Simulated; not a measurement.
# YBaFe2O5, a composed functional: a self-consistent calculation at fixed positions

Program: an electronic-structure code (development build), plane waves with its own PAW datasets. The cell is a slab in vacuum. It was generated, and needn't be a real material.

## Input

Lengths are in Å, energies in eV and positions fractional. Keys for the starting density, mixing and convergence are left out.

```yaml
crystal:
  lattice:
    - [5.433456, 0.0, 0.0]
    - [0.185598, -7.771774, 0.0]
    - [0.0, 0.0, 13.345851]
  atoms:
    - { symbol: "Y", position: [0.357057, 0.505032, 0.158082] }
    - { symbol: Ba, position: [0.432554, 0.993415, 0.162923] }
    - { symbol: Fe, position: [0.888568, 0.258321, 0.173614] }
    - { symbol: Fe, position: [0.842342, 0.73748, 0.145699] }
    - { symbol: O, position: [0.897543, 0.019506, 0.142179] }
    - { symbol: O, position: [0.631, 0.306154, 0.055071] }
    - { symbol: O, position: [0.601261, 0.678127, 0.062473] }
    - { symbol: O, position: [0.134173, 0.315493, 0.053741] }
    - { symbol: O, position: [0.156001, 0.694965, 0.057329] }
kpoints:
  mp_grid: { grid: [4, 3, 1], shift: [0.5, 0.0, 0.0] }
magnetization:
  spin_polarized: false
scf:
  occupations: { method: fermi_dirac }
  lower_state_search: "off"
hamiltonian:
  pseudopotentials: { kind: paw }
  xc: { exchange: r2scan, correlation: pbe }
basis:
  ecutwfc: 500
```

## Result

- Free energy: -21625.9483 eV per cell, -2402.8831 eV per atom (its zero depends on the PAW datasets)
- Energy extrapolated to zero smearing: -21625.8012 eV per cell
- Valence electrons: 83
- k-points at the start of the run: 6
- Spin: not polarised

Electrons near each atom are the smooth valence density's integral over a sphere (radii in Å: Y 1.40, Ba 1.40, Fe 1.40, O 0.95). The spheres may overlap, only waves up to 11 Å⁻¹ are summed, and the values aren't ionic charges.

| Atom | Electrons |
|---|---|
| Y 1 | 8.82 |
| Ba 2 | 7.35 |
| Fe 3 | 15.43 |
| Fe 4 | 15.68 |
| O 5 | 5.59 |
| O 6 | 5.38 |
| O 7 | 5.56 |
| O 8 | 5.39 |
| O 9 | 5.47 |

Long-wave Fourier components of the smooth valence density, as the integral over the cell of the density times exp(-iG·r), in electrons:

| h k l | d, Å | Re | Im |
|---|---|---|---|
| 0 0 1 | 13.346 | 53.7 | -55.5 |
| 0 1 0 | 7.772 | -6.48 | -0.24 |
| 0 1 1 | 6.716 | -7.77 | 3.00 |
| 0 1 -1 | 6.716 | -5.53 | 0.49 |
| 0 0 2 | 6.673 | -2.89 | -62.0 |
| 1 0 0 | 5.432 | 10.7 | 14.0 |
| 0 1 2 | 5.063 | -4.33 | 6.98 |
| 0 1 -2 | 5.063 | -8.82 | 0.43 |
| 1 0 1 | 5.031 | 17.5 | -2.22 |
| 1 0 -1 | 5.031 | -6.85 | 16.4 |
| 1 1 0 | 4.503 | 2.61 | 0.82 |
| 0 0 3 | 4.449 | -33.5 | -26.2 |
| 1 -1 0 | 4.403 | 3.74 | 10.2 |
| 1 1 1 | 4.267 | 1.21 | 0.23 |

This state isn't known to be the ground state. Spin polarisation was switched off, and a magnetic state may lie much lower.
